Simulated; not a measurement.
# In2ZnTe4, a composed functional: a self-consistent calculation at fixed positions

Program: an electronic-structure code (development build), plane waves with its own PAW datasets. The cell is strained, with displaced atoms. It was generated, and needn't be a real material.

## Input

Lengths are in Å, energies in eV and positions fractional. Keys for the starting density, mixing and convergence are left out.

```yaml
crystal:
  lattice:
    - [0.214369, 6.281217, -0.049845]
    - [6.412179, 0.214369, 0.143258]
    - [3.170063, 3.297622, -5.944073]
  atoms:
    - { symbol: In, position: [0.465921, 0.43212, 0.029961] }
    - { symbol: In, position: [0.689161, 0.255834, 0.533969] }
    - { symbol: Zn, position: [0.942657, 0.986345, 0.04725] }
    - { symbol: Te, position: [0.341698, 0.311847, 0.764073] }
    - { symbol: Te, position: [0.620081, 0.134223, 0.289012] }
    - { symbol: Te, position: [0.912873, 0.870363, 0.740689] }
    - { symbol: Te, position: [0.078975, 0.56392, 0.323814] }
kpoints:
  mp_grid: { grid: [2, 2, 2], shift: [0, 0, 0] }
magnetization:
  spin_polarized: false
scf:
  occupations: { method: fermi_dirac }
hamiltonian:
  pseudopotentials: { kind: paw }
  xc:
    exchange: pbe
    correlation: pbe
    exx: [{ coeff: 0.236, omega: 0.974 }, { coeff: 0.042 }]
basis:
  ecutwfc: 420
```

## Result

The hybrid ran on the mesh above. Its free energy and density were then corrected to a 3×3×3 mesh, by adding the change that a PBE run showed between the two meshes.

- Free energy: -42454.1203 eV per cell, -6064.8743 eV per atom (its zero depends on the PAW datasets)
- Valence electrons: 102
- k-points at the start of the run: 8
- Spin: not polarised

Electrons near each atom are the smooth valence density's integral over a sphere (radii in Å: In 1.40, Zn 1.40, Te 1.40). The spheres may overlap, only waves up to 11 Å⁻¹ are summed, and the values aren't ionic charges.

| Atom | Electrons |
|---|---|
| In 1 | 11.44 |
| In 2 | 12.07 |
| Zn 3 | 11.15 |
| Te 4 | 14.48 |
| Te 5 | 14.38 |
| Te 6 | 14.03 |
| Te 7 | 14.16 |

Long-wave Fourier components of the smooth valence density, as its integral over the cell times exp(-iG·r), in electrons:

| h k l | d, Å | Re | Im |
|---|---|---|---|
| 0 0 1 | 5.985 | 1.22 | -1.04 |
| 0 1 0 | 5.755 | 1.06 | -21.8 |
| 1 0 1 | 5.597 | 4.81 | -7.80 |
| 0 1 1 | 5.534 | 2.52 | 10.6 |
| 1 0 0 | 5.512 | 1.69 | 9.87 |
| 1 1 1 | 4.638 | 9.91 | -0.53 |
| 1 -1 0 | 4.332 | 9.39 | -8.62 |
| 1 1 0 | 3.703 | 13.1 | 51.8 |
| 1 1 2 | 3.630 | 21.6 | -40.7 |
| 1 -1 1 | 3.586 | 38.2 | 39.0 |
| 0 1 -1 | 3.459 | 3.82 | 0.40 |
| 1 -1 -1 | 3.437 | 25.6 | -30.5 |
| 1 0 2 | 3.395 | 1.68 | 9.07 |
| 1 0 -1 | 3.338 | -4.85 | -7.32 |

This state isn't known to be the ground state.
